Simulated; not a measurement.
# Sn4Fe2, r2SCAN: a self-consistent calculation at fixed positions

Program: an electronic-structure code (development build), plane waves with its own PAW datasets. The cell is a known structure type with other elements put in, at an estimated volume. It was generated, and needn't be a real material.

## Input

Lengths are in Å, energies in eV and positions fractional. Keys for the starting density, mixing and convergence are left out.

```yaml
crystal:
  lattice:
    - [-3.152289, 3.152289, 2.702599]
    - [3.152289, -3.152289, 2.702599]
    - [3.152289, 3.152289, -2.702599]
  atoms:
    - { symbol: Sn, position: [0.658, 0.158, 0.816] }
    - { symbol: Sn, position: [0.158, 0.342, 0.5] }
    - { symbol: Sn, position: [0.342, 0.842, 0.184] }
    - { symbol: Sn, position: [0.842, 0.658, 0.5] }
    - { symbol: Fe, position: [0.25, 0.25, 0.0] }
    - { symbol: Fe, position: [0.75, 0.75, 0.0] }
kpoints:
  mp_grid: { grid: [5, 5, 4], shift: [0.5, 0.5, 0.5] }
magnetization:
  spin_polarized: false
scf:
  occupations: { method: cold, width: 0.0317 }
  lower_state_search: "off"
hamiltonian:
  pseudopotentials: { kind: paw }
  xc: r2scan
basis:
  ecutwfc: 500
```

## Result

- Free energy: -33123.9591 eV per cell, -5520.6599 eV per atom (its zero depends on the PAW datasets)
- Energy extrapolated to zero smearing: -33123.9587 eV per cell
- Valence electrons: 88
- k-points at the start of the run: 30
- Spin: not polarised

Electrons near each atom are the smooth valence density's integral over a sphere (radii in Å: Sn 1.40, Fe 1.40). The spheres may overlap, only waves up to 11 Å⁻¹ are summed, and the values aren't ionic charges.

| Atom | Electrons |
|---|---|
| Sn 1 | 12.37 |
| Sn 2 | 12.37 |
| Sn 3 | 12.37 |
| Sn 4 | 12.37 |
| Fe 5 | 15.83 |
| Fe 6 | 15.83 |

Long-wave Fourier components of the smooth valence density, as its integral over the cell times exp(-iG·r), in electrons:

| h k l | d, Å | Re | Im |
|---|---|---|---|
| 0 0 1 | 4.458 | 14.6 | 0.00 |
| 1 -1 0 | 4.458 | 14.6 | 0.00 |
| 1 -1 1 | 3.152 | 10.0 | 0.00 |
| 1 -1 -1 | 3.152 | 10.0 | 0.00 |
| 1 1 -1 | 2.703 | 8.09 | 0.00 |
| 0 1 1 | 2.500 | 21.0 | 0.00 |
| 0 1 -2 | 2.500 | -21.0 | 0.00 |
| 1 0 1 | 2.500 | -21.0 | 0.00 |
| 1 0 -2 | 2.500 | 21.0 | 0.00 |
| 1 -2 0 | 2.500 | -21.0 | 0.00 |
| 1 -2 1 | 2.500 | 21.0 | 0.00 |
| 2 -1 0 | 2.500 | 21.0 | 0.00 |
| 2 -1 -1 | 2.500 | -21.0 | 0.00 |
| 1 1 0 | 2.311 | -26.7 | 0.00 |

This state isn't known to be the ground state.
